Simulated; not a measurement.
# Nd6PbZn3, r2SCAN: a self-consistent calculation at fixed positions

Program: an electronic-structure code (development build), plane waves with its own PAW datasets. The system is an isolated atom, molecule or cluster in a periodic box.

## Input

Lengths are in Å, energies in eV and positions fractional. Keys for the starting density, mixing and convergence are left out.

```yaml
crystal:
  lattice:
    - [14.562554, 0.0, 0.0]
    - [0.0, 14.562554, 0.0]
    - [0.0, 0.0, 14.562554]
  atoms:
    - { symbol: Nd, position: [0.345362956, 0.673172187, 0.5] }
    - { symbol: Pb, position: [0.5, 0.5, 0.5] }
    - { symbol: Zn, position: [0.5, 0.619970906, 0.351844864] }
    - { symbol: Zn, position: [0.5, 0.619970906, 0.648155136] }
    - { symbol: Nd, position: [0.345362956, 0.438268069, 0.658102975] }
    - { symbol: Nd, position: [0.345362956, 0.438268069, 0.341897025] }
    - { symbol: Zn, position: [0.5, 0.314101006, 0.5] }
    - { symbol: Nd, position: [0.654637044, 0.673172187, 0.5] }
    - { symbol: Nd, position: [0.654637044, 0.438268069, 0.658102975] }
    - { symbol: Nd, position: [0.654637044, 0.438268069, 0.341897025] }
kpoints:
  mp_grid: { grid: [1, 1, 1], shift: [0.0, 0.0, 0.0] }
magnetization:
  spin_polarized: false
scf:
  occupations: { method: fermi_dirac }
hamiltonian:
  pseudopotentials: { kind: paw }
  xc: r2scan
basis:
  ecutwfc: 500
```

## Result

- Free energy: -65938.0688 eV per cell, -6593.8069 eV per atom (its zero depends on the PAW datasets)
- Energy extrapolated to zero smearing: -65936.7195 eV per cell
- Valence electrons: 134
- k-points at the start of the run: 1
- Spin: not polarised

Electrons near each atom are the smooth valence density's integral over a sphere (radii in Å: Nd 1.40, Pb 1.40, Zn 1.40). The spheres may overlap, only waves up to 11 Å⁻¹ are summed, and the values aren't ionic charges.

| Atom | Electrons |
|---|---|
| Nd 1 | 11.45 |
| Pb 2 | 12.26 |
| Zn 3 | 11.05 |
| Zn 4 | 11.05 |
| Nd 5 | 11.44 |
| Nd 6 | 11.44 |
| Zn 7 | 10.96 |
| Nd 8 | 11.45 |
| Nd 9 | 11.44 |
| Nd 10 | 11.44 |

Long-wave Fourier components of the smooth valence density, as its integral over the cell times exp(-iG·r), in electrons:

| h k l | d, Å | Re | Im |
|---|---|---|---|
| 0 0 1 | 14.563 | -95.7 | 0.00 |
| 0 1 0 | 14.563 | -97.5 | 9.00 |
| 1 0 0 | 14.563 | -94.8 | 0.00 |
| 0 1 1 | 10.297 | 66.2 | -10.6 |
| 0 1 -1 | 10.297 | 66.2 | -10.6 |
| 1 0 1 | 10.297 | 69.2 | 0.00 |
| 1 0 -1 | 10.297 | 69.2 | 0.00 |
| 1 1 0 | 10.297 | 68.4 | -7.20 |
| 1 -1 0 | 10.297 | 68.4 | 7.20 |
| 1 1 1 | 8.408 | -47.9 | 5.33 |
| 1 1 -1 | 8.408 | -47.9 | 5.33 |
| 1 -1 1 | 8.408 | -47.9 | -5.33 |
| 1 -1 -1 | 8.408 | -47.9 | -5.33 |
| 0 0 2 | 7.281 | 22.2 | 0.00 |

This state isn't known to be the ground state.
